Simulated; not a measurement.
# Nb2Sb2, PBE: a self-consistent calculation at fixed positions

Program: an electronic-structure code (development build), plane waves with its own PAW datasets. The cell is a known structure type with other elements put in, at an estimated volume. It was generated, and needn't be a real material.

## Input

Lengths are in Å, energies in eV and positions fractional. Keys for the starting density, mixing and convergence are left out.

```yaml
crystal:
  lattice:
    - [0.0, 3.6917048, 0.0]
    - [3.6917048, 0.0, 0.0]
    - [1.8458524, 1.8458524, -6.31753422]
  atoms:
    - { symbol: Nb, position: [0.0, 0.0, 0.0], spin: 1, spin_axis: [0.74614, -0.35955, 0.56035] }
    - { symbol: Nb, position: [0.75, 0.25, 0.5], spin: 1, spin_axis: [0.92163, -0.35031, -0.16699] }
    - { symbol: Sb, position: [0.5, 0.5, 0.0] }
    - { symbol: Sb, position: [0.25, 0.75, 0.5] }
kpoints:
  mp_grid: { grid: [5, 5, 3], shift: [0.5, 0.5, 0.5] }
magnetization:
  noncollinear: true
  spin_orbit: false
scf:
  occupations: { method: fermi_dirac, width: 0.021 }
hamiltonian:
  pseudopotentials: { kind: paw }
  xc: pbe
basis:
  ecutwfc: 420
```

## Result

- Free energy: -22071.2387 eV per cell, -5517.8097 eV per atom (its zero depends on the PAW datasets)
- Energy extrapolated to zero smearing: -22071.2380 eV per cell
- Valence electrons: 56
- k-points at the start of the run: 24
- Spin: spinor wavefunctions, with every site's spin moment under 0.01 μB

Electrons near each atom are the smooth valence density's integral over a sphere (radii in Å: Nb 1.40, Sb 1.40). The spheres may overlap, only waves up to 11 Å⁻¹ are summed, and the values aren't ionic charges.

| Atom | Electrons |
|---|---|
| Nb 1 | 11.49 |
| Nb 2 | 11.49 |
| Sb 3 | 13.45 |
| Sb 4 | 13.45 |

Long-wave Fourier components of the smooth valence density, as its integral over the cell times exp(-iG·r), in electrons:

| h k l | d, Å | Re | Im |
|---|---|---|---|
| 0 1 0 | 3.543 | -2.00 | 2.00 |
| 0 1 1 | 3.543 | -2.00 | -2.00 |
| 1 0 0 | 3.543 | -2.00 | -2.00 |
| 1 0 1 | 3.543 | -2.00 | 2.00 |
| 0 0 2 | 3.159 | 32.8 | 0.00 |
| 0 1 -1 | 2.776 | -2.13 | -2.13 |
| 1 0 -1 | 2.776 | -2.13 | 2.13 |
| 0 1 2 | 2.776 | -2.14 | 2.14 |
| 1 0 2 | 2.776 | -2.14 | -2.14 |
| 1 1 0 | 2.413 | 24.6 | 0.00 |
| 1 1 2 | 2.413 | 24.6 | 0.00 |
| 1 -1 1 | 2.413 | 24.6 | 0.00 |
| 1 -1 -1 | 2.413 | 24.6 | 0.00 |
| 0 1 -2 | 2.085 | -2.18 | 2.18 |

This state isn't known to be the ground state.
